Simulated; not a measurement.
# Os2LuSi2, a composed functional: a self-consistent calculation at fixed positions

Program: an electronic-structure code (development build), plane waves with its own PAW datasets. The cell is strained, with displaced atoms. It was generated, and needn't be a real material.

## Input

Lengths are in Å, energies in eV and positions fractional. Keys for the starting density, mixing and convergence are left out.

```yaml
crystal:
  lattice:
    - [-0.001815, 4.221927, 0.017657]
    - [4.241905, -0.001815, 0.001796]
    - [2.117959, 2.08954, -4.898011]
  atoms:
    - { symbol: Os, position: [0.728693, 0.280777, 0.487849], spin: 2.0 }
    - { symbol: Os, position: [0.209879, 0.767526, 0.478665], spin: 2.0 }
    - { symbol: Lu, position: [0.016791, 0.013139, 0.985856] }
    - { symbol: Si, position: [0.368835, 0.357255, 0.292217] }
    - { symbol: Si, position: [0.653904, 0.669444, 0.713019] }
kpoints:
  mp_grid: { grid: [3, 3, 2], shift: [0, 0, 0] }
magnetization:
  spin_polarized: true
scf:
  occupations: { method: fermi_dirac }
hamiltonian:
  pseudopotentials: { kind: paw }
  xc:
    exchange: pbe
    correlation: pbe
    exx: { coeff: 0.25, omega: 0.172 }
basis:
  ecutwfc: 420
```

## Result

The hybrid ran on the mesh above. Its free energy and density were then corrected to a 5×5×4 mesh, by adding the change that a PBE run showed between the two meshes.

- Free energy: -38779.2403 eV per cell, -7755.8481 eV per atom (its zero depends on the PAW datasets)
- Valence electrons: 65
- k-points at the start of the run: 10
- Spin: collinear
- Total spin moment of the cell: about 0.2 μB

Electrons near each atom are the smooth valence density's integral over a sphere (radii in Å: Os 1.40, Lu 1.40, Si 1.40). The spheres may overlap, only waves up to 11 Å⁻¹ are summed, and the values aren't ionic charges. The spin moments are the program's own, from other spheres that don't overlap.

| Atom | Electrons | Spin moment, μB |
|---|---|---|
| Os 1 | 15.26 | 0.02 |
| Os 2 | 15.26 | 0.03 |
| Lu 3 | 22.67 | 0.02 |
| Si 4 | 4.34 | 0.00 |
| Si 5 | 4.07 | 0.00 |

Long-wave Fourier components of the smooth valence density, as its integral over the cell times exp(-iG·r), in electrons:

| h k l | d, Å | Re | Im |
|---|---|---|---|
| 0 0 1 | 4.908 | -5.82 | -0.82 |
| 0 1 0 | 3.895 | 16.4 | -1.28 |
| 0 1 1 | 3.893 | 18.6 | 0.30 |
| 1 0 0 | 3.890 | 18.3 | -1.64 |
| 1 0 1 | 3.866 | 15.3 | -0.73 |
| 1 -1 0 | 2.994 | 2.07 | -6.69 |
| 1 1 1 | 2.991 | 1.21 | -4.84 |
| 1 0 -1 | 2.597 | 16.0 | -3.17 |
| 0 1 -1 | 2.592 | 16.8 | -2.80 |
| 0 1 2 | 2.590 | 15.2 | 1.26 |
| 1 0 2 | 2.576 | 18.3 | 1.68 |
| 1 -1 -1 | 2.562 | 29.8 | 1.93 |
| 1 1 0 | 2.562 | 29.8 | -2.13 |
| 1 -1 1 | 2.550 | 28.4 | 7.61 |

This state isn't known to be the ground state.
